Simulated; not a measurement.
# Tl2, PBE: a self-consistent calculation at fixed positions

Program: an electronic-structure code (development build), plane waves with its own PAW datasets. The system is an isolated atom, molecule or cluster in a periodic box.

## Input

Lengths are in Å, energies in eV and positions fractional. Keys for the starting density, mixing and convergence are left out.

```yaml
crystal:
  lattice:
    - [9.931819, 0.0, 0.0]
    - [0.0, 9.931819, 0.0]
    - [0.0, 0.0, 9.931819]
  atoms:
    - { symbol: Tl, position: [0.5, 0.5, 0.361682809], spin: 1.0 }
    - { symbol: Tl, position: [0.5, 0.5, 0.638317191], spin: 1.0 }
kpoints:
  mp_grid: { grid: [1, 1, 1], shift: [0.0, 0.0, 0.0] }
magnetization:
  spin_polarized: true
scf:
  occupations: { method: fermi_dirac }
hamiltonian:
  pseudopotentials: { kind: paw }
  xc: pbe
basis:
  ecutwfc: 420
```

## Result

- Free energy: -22885.4785 eV per cell, -11442.7392 eV per atom (its zero depends on the PAW datasets)
- Energy extrapolated to zero smearing: -22885.3813 eV per cell
- Valence electrons: 26
- k-points at the start of the run: 1
- Spin: collinear
- Total spin moment of the cell: about 2.0 μB

Electrons near each atom are the smooth valence density's integral over a sphere (radii in Å: Tl 1.40). The spheres may overlap, only waves up to 11 Å⁻¹ are summed, and the values aren't ionic charges. The spin moments are the program's own, from other spheres that don't overlap.

| Atom | Electrons | Spin moment, μB |
|---|---|---|
| Tl 1 | 11.23 | 0.17 |
| Tl 2 | 11.23 | 0.17 |

Long-wave Fourier components of the smooth valence density, as its integral over the cell times exp(-iG·r), in electrons:

| h k l | d, Å | Re | Im |
|---|---|---|---|
| 0 0 1 | 9.932 | -15.6 | 0.00 |
| 0 1 0 | 9.932 | -24.2 | 0.00 |
| 1 0 0 | 9.932 | -24.2 | 0.00 |
| 0 1 1 | 7.023 | 14.6 | 0.00 |
| 0 1 -1 | 7.023 | 14.6 | 0.00 |
| 1 0 1 | 7.023 | 14.6 | 0.00 |
| 1 0 -1 | 7.023 | 14.6 | 0.00 |
| 1 1 0 | 7.023 | 22.7 | 0.00 |
| 1 -1 0 | 7.023 | 22.7 | 0.00 |
| 1 1 1 | 5.734 | -13.7 | 0.00 |
| 1 1 -1 | 5.734 | -13.7 | 0.00 |
| 1 -1 1 | 5.734 | -13.7 | 0.00 |
| 1 -1 -1 | 5.734 | -13.7 | 0.00 |
| 0 0 2 | 4.966 | -3.23 | 0.00 |

This state isn't known to be the ground state.
